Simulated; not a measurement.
# Ba3As3Na3, r2SCAN with spin-orbit coupling: a self-consistent calculation at fixed positions

Program: an electronic-structure code (development build), plane waves with its own PAW datasets. The cell is a known structure type with other elements put in, then strained and with its atoms displaced. It was generated, and needn't be a real material.

## Input

Lengths are in Å, energies in eV and positions fractional. Keys for the starting density, mixing and convergence are left out.

```yaml
crystal:
  lattice:
    - [4.018193, 6.866988, -0.011267]
    - [-3.976131, 6.842704, -0.305604]
    - [0.17334, -0.10774, 4.715113]
  atoms:
    - { symbol: Ba, position: [0.611712, 0.410623, 0.528608] }
    - { symbol: Ba, position: [0.41645, 0.99211, 0.5055] }
    - { symbol: Ba, position: [0.022206, 0.567578, 0.487821] }
    - { symbol: As, position: [0.344476, 0.326559, 0.011022] }
    - { symbol: As, position: [0.63322, 0.691713, 0.00163] }
    - { symbol: Na, position: [0.224143, 0.787711, 0.033544] }
    - { symbol: Na, position: [0.77793, 0.996067, 0.988534] }
    - { symbol: Na, position: [0.009319, 0.236854, 0.996046] }
    - { symbol: As, position: [0.984543, 0.045461, 0.522214] }
kpoints:
  mp_grid: { grid: [3, 3, 4], shift: [0.0, 0.0, 0.0] }
magnetization:
  noncollinear: true
  spin_orbit: true
scf:
  occupations: { method: fermi_dirac }
hamiltonian:
  pseudopotentials: { kind: paw_fr }
  xc: r2scan
basis:
  ecutwfc: 500
```

## Result

- Free energy: -36912.1795 eV per cell, -4101.3533 eV per atom (its zero depends on the PAW datasets)
- Energy extrapolated to zero smearing: -36912.1791 eV per cell
- Valence electrons: 102
- k-points at the start of the run: 19
- Spin: spinor wavefunctions, with every site's spin moment under 0.01 μB

Electrons near each atom are the smooth valence density's integral over a sphere (radii in Å: Ba 1.40, As 1.40, Na 1.40). The spheres may overlap, only waves up to 11 Å⁻¹ are summed, and the values aren't ionic charges.

| Atom | Electrons |
|---|---|
| Ba 1 | 7.42 |
| Ba 2 | 7.42 |
| Ba 3 | 7.37 |
| As 4 | 14.09 |
| As 5 | 14.13 |
| Na 6 | 8.32 |
| Na 7 | 8.32 |
| Na 8 | 8.39 |
| As 9 | 14.16 |

Long-wave Fourier components of the smooth valence density, as the integral over the cell of the density times exp(-iG·r), in electrons:

| h k l | d, Å | Re | Im |
|---|---|---|---|
| 1 0 0 | 6.920 | 2.65 | -0.31 |
| 0 1 0 | 6.868 | 6.88 | -3.87 |
| 1 1 0 | 6.849 | 4.97 | -4.68 |
| 0 0 1 | 4.702 | 17.6 | 0.74 |
| 0 1 -1 | 4.047 | -10.1 | 2.19 |
| 1 -1 0 | 3.989 | 22.1 | 10.3 |
| 2 1 0 | 3.978 | 23.9 | 0.37 |
| 1 0 1 | 3.965 | -16.8 | -1.45 |
| 1 1 -1 | 3.963 | -11.7 | 0.47 |
| 1 2 0 | 3.948 | 24.4 | -2.46 |
| 1 0 -1 | 3.818 | -9.90 | -3.42 |
| 1 1 1 | 3.795 | -9.63 | 3.75 |
| 0 1 1 | 3.732 | -5.48 | 5.90 |
| 2 0 0 | 3.460 | 6.29 | -0.97 |

This state isn't known to be the ground state.
